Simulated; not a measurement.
# CrF6Mg, r2SCAN +U: a self-consistent calculation at fixed positions

Program: an electronic-structure code (development build), plane waves with its own PAW datasets. The cell is strained, with displaced atoms. It was generated, and needn't be a real material.

## Input

Lengths are in Å, energies in eV and positions fractional. Keys for the starting density, mixing and convergence are left out.

```yaml
crystal:
  lattice:
    - [5.021139, -0.000999, -0.008383]
    - [-2.511435, 4.340442, -0.000909]
    - [-0.006637, -2.89836, 4.326677]
  atoms:
    - { symbol: Cr, position: [0.987899, 0.96642, 0.988587] }
    - { symbol: F, position: [0.266838, 0.918594, 0.77021] }
    - { symbol: F, position: [0.848589, 0.100002, 0.730384] }
    - { symbol: F, position: [0.650643, 0.515634, 0.736401] }
    - { symbol: F, position: [0.745153, 0.110973, 0.230444] }
    - { symbol: F, position: [0.183544, 0.94881, 0.275156] }
    - { symbol: F, position: [0.346433, 0.473581, 0.228665] }
    - { symbol: Mg, position: [0.490482, 0.012797, 0.509145] }
kpoints:
  mp_grid: { grid: [5, 5, 4], shift: [0.5, 0.5, 0.5] }
magnetization:
  spin_polarized: true
scf:
  occupations: { method: fermi_dirac }
hamiltonian:
  pseudopotentials: { kind: paw }
  xc: r2scan
  hubbard:
    projectors: all-electron-ortho-atomic
    sites: [{ species: Cr, l: d, u_eff: 2.65 }]
total_charge: 1
basis:
  ecutwfc: 500
```

## Result

- Free energy: -10173.8900 eV per cell, -1271.7363 eV per atom (its zero depends on the PAW datasets)
- Energy extrapolated to zero smearing: -10173.8732 eV per cell
- Valence electrons: 65
- k-points at the start of the run: 50
- Spin: collinear
- Total spin moment of the cell: about 1.0 μB

Electrons near each atom are the smooth valence density's integral over a sphere (radii in Å: Cr 1.40, F 0.96, Mg 1.40). The spheres may overlap, only waves up to 11 Å⁻¹ are summed, and the values aren't ionic charges. The spin moments are the program's own, from other spheres that don't overlap.

| Atom | Electrons | Spin moment, μB |
|---|---|---|
| Cr 1 | 14.48 | 1.23 |
| F 2 | 6.72 | -0.05 |
| F 3 | 6.67 | -0.09 |
| F 4 | 6.73 | -0.08 |
| F 5 | 6.65 | -0.12 |
| F 6 | 6.74 | -0.05 |
| F 7 | 6.65 | -0.13 |
| Mg 8 | 10.73 | 0.00 |

Eigenvalues of the Hubbard occupation matrices (spin up; spin down):

- Cr 1 3d: 0.35 0.41 0.43 0.49 0.96; 0.14 0.18 0.19 0.30 0.32

Long-wave Fourier components of the smooth valence density, as its integral over the cell times exp(-iG·r), in electrons:

| h k l | d, Å | Re | Im |
|---|---|---|---|
| 0 0 1 | 4.323 | 2.80 | 1.27 |
| 1 -1 0 | 4.124 | 3.78 | -3.03 |
| 0 1 -1 | 4.119 | 4.91 | 1.66 |
| 1 0 0 | 4.115 | 0.78 | -0.35 |
| 1 0 -1 | 3.617 | 24.3 | -0.42 |
| 1 -1 1 | 3.608 | 22.6 | 0.74 |
| 0 1 0 | 3.603 | 25.6 | -1.47 |
| 1 -1 -1 | 2.601 | 8.68 | 0.83 |
| 0 1 -2 | 2.600 | 10.7 | 0.39 |
| 1 0 1 | 2.594 | 7.01 | 0.94 |
| 2 -1 0 | 2.511 | 0.88 | 1.09 |
| 1 -2 1 | 2.507 | 1.30 | -2.71 |
| 1 1 -1 | 2.506 | 2.22 | 2.51 |
| 1 0 -2 | 2.231 | -1.59 | -2.20 |

This state isn't known to be the ground state.
